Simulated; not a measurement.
# Si4Hf4, r2SCAN0: a self-consistent calculation at fixed positions

Program: an electronic-structure code (development build), plane waves with its own PAW datasets. The cell is strained, with displaced atoms. It was generated, and needn't be a real material.

## Input

Lengths are in Å, energies in eV and positions fractional. Keys for the starting density, mixing and convergence are left out.

```yaml
crystal:
  lattice:
    - [6.818083, 0.016887, -0.001321]
    - [0.009246, 3.719927, -0.008277]
    - [-0.001001, -0.01146, 5.124165]
  atoms:
    - { symbol: Si, position: [0.0425, 0.240248, 0.567505] }
    - { symbol: Si, position: [0.465396, 0.701805, 0.138285] }
    - { symbol: Si, position: [0.545974, 0.203201, 0.880864] }
    - { symbol: Si, position: [0.941149, 0.767312, 0.363361] }
    - { symbol: Hf, position: [0.141728, 0.272434, 0.109834] }
    - { symbol: Hf, position: [0.339645, 0.746069, 0.615368] }
    - { symbol: Hf, position: [0.681209, 0.279664, 0.344919] }
    - { symbol: Hf, position: [0.828325, 0.741015, 0.847804] }
kpoints:
  mp_grid: { grid: [2, 3, 2], shift: [0, 0, 0] }
magnetization:
  spin_polarized: false
scf:
  occupations: { method: fermi_dirac }
hamiltonian:
  pseudopotentials: { kind: paw }
  xc: r2scan0
basis:
  ecutwfc: 500
```

## Result

The hybrid ran on the mesh above. Its free energy and density were then corrected to a 3×5×4 mesh, by adding the change that an r2SCAN run showed between the two meshes.

- Free energy: -65475.2303 eV per cell, -8184.4038 eV per atom (its zero depends on the PAW datasets)
- Valence electrons: 120
- k-points at the start of the run: 8
- Spin: not polarised

Electrons near each atom are the smooth valence density's integral over a sphere (radii in Å: Si 1.40, Hf 1.40). The spheres may overlap, only waves up to 11 Å⁻¹ are summed, and the values aren't ionic charges.

| Atom | Electrons |
|---|---|
| Si 1 | 4.16 |
| Si 2 | 4.00 |
| Si 3 | 3.99 |
| Si 4 | 4.24 |
| Hf 5 | 24.16 |
| Hf 6 | 24.07 |
| Hf 7 | 24.37 |
| Hf 8 | 24.18 |

Long-wave Fourier components of the smooth valence density, as its integral over the cell times exp(-iG·r), in electrons:

| h k l | d, Å | Re | Im |
|---|---|---|---|
| 1 0 0 | 6.818 | 3.44 | 4.53 |
| 0 0 1 | 5.124 | 0.33 | -0.82 |
| 1 0 -1 | 4.097 | 20.9 | 1.72 |
| 1 0 1 | 4.096 | 25.0 | -0.10 |
| 0 1 0 | 3.720 | -7.77 | 0.46 |
| 2 0 0 | 3.409 | -29.5 | -0.03 |
| 1 1 0 | 3.272 | 1.26 | -6.47 |
| 1 -1 0 | 3.259 | -1.61 | 3.70 |
| 0 1 -1 | 3.017 | 47.8 | -10.1 |
| 0 1 1 | 3.004 | -48.6 | -2.84 |
| 2 0 -1 | 2.839 | 44.4 | -7.40 |
| 2 0 1 | 2.838 | -37.6 | -10.3 |
| 1 1 -1 | 2.763 | -35.9 | 9.33 |
| 1 -1 1 | 2.754 | 34.4 | 8.38 |

This state isn't known to be the ground state.
